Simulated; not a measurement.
# TbO2, PBE +U: a self-consistent calculation at fixed positions

Program: an electronic-structure code (development build), plane waves with its own PAW datasets. The cell is a known structure type with other elements put in, at an estimated volume. It was generated, and needn't be a real material.

## Input

Lengths are in Å, energies in eV and positions fractional. Keys for the starting density, mixing and convergence are left out.

```yaml
crystal:
  lattice:
    - [0.0, 2.59798105, 2.59798105]
    - [2.59798105, 0.0, 2.59798105]
    - [2.59798105, 2.59798105, 0.0]
  atoms:
    - { symbol: Tb, position: [0.0, 0.0, 0.0], spin: 7.0 }
    - { symbol: O, position: [0.25, 0.25, 0.25] }
    - { symbol: O, position: [0.75, 0.75, 0.75] }
kpoints:
  mp_grid: { grid: [6, 6, 6], shift: [0.0, 0.0, 0.0] }
magnetization:
  spin_polarized: true
scf:
  occupations: { method: gaussian, width: 0.02 }
hamiltonian:
  pseudopotentials: { kind: paw }
  xc: pbe
  hubbard:
    projectors: all-electron-ortho-atomic
    sites: [{ species: Tb, l: f, u_eff: 2.9 }]
basis:
  ecutwfc: 420
```

## Result

- Free energy: -11081.7052 eV per cell, -3693.9017 eV per atom (its zero depends on the PAW datasets)
- Energy extrapolated to zero smearing: -11081.7052 eV per cell
- Valence electrons: 31
- k-points at the start of the run: 16
- Spin: collinear
- Total spin moment of the cell: about 7.0 μB

Electrons near each atom are the smooth valence density's integral over a sphere (radii in Å: Tb 1.40, O 0.95). The spheres may overlap, only waves up to 11 Å⁻¹ are summed, and the values aren't ionic charges. The spin moments are the program's own, from other spheres that don't overlap.

| Atom | Electrons | Spin moment, μB |
|---|---|---|
| Tb 1 | 16.95 | 6.37 |
| O 2 | 5.75 | 0.26 |
| O 3 | 5.75 | 0.26 |

Eigenvalues of the Hubbard occupation matrices (spin up; spin down):

- Tb 1 4f: 1.00 1.00 1.00 1.00 1.00 1.00 1.00; 0.03 0.03 0.03 0.10 0.10 0.10 0.27

Long-wave Fourier components of the smooth valence density, as its integral over the cell times exp(-iG·r), in electrons:

| h k l | d, Å | Re | Im |
|---|---|---|---|
| 0 0 1 | 3.000 | 11.4 | 0.00 |
| 0 1 0 | 3.000 | 11.4 | 0.00 |
| 1 0 0 | 3.000 | 11.4 | 0.00 |
| 1 1 1 | 3.000 | 11.4 | 0.00 |
| 0 1 1 | 2.598 | 1.87 | 0.00 |
| 1 0 1 | 2.598 | 1.87 | 0.00 |
| 1 1 0 | 2.598 | 1.87 | 0.00 |
| 0 1 -1 | 1.837 | 11.9 | 0.00 |
| 1 0 -1 | 1.837 | 11.9 | 0.00 |
| 1 1 2 | 1.837 | 11.9 | 0.00 |
| 1 2 1 | 1.837 | 11.9 | 0.00 |
| 1 -1 0 | 1.837 | 11.9 | 0.00 |
| 2 1 1 | 1.837 | 11.9 | 0.00 |
| 0 1 2 | 1.567 | 4.91 | 0.00 |

This state isn't known to be the ground state. An open f shell has many self-consistent states, and a run often ends in a higher one.
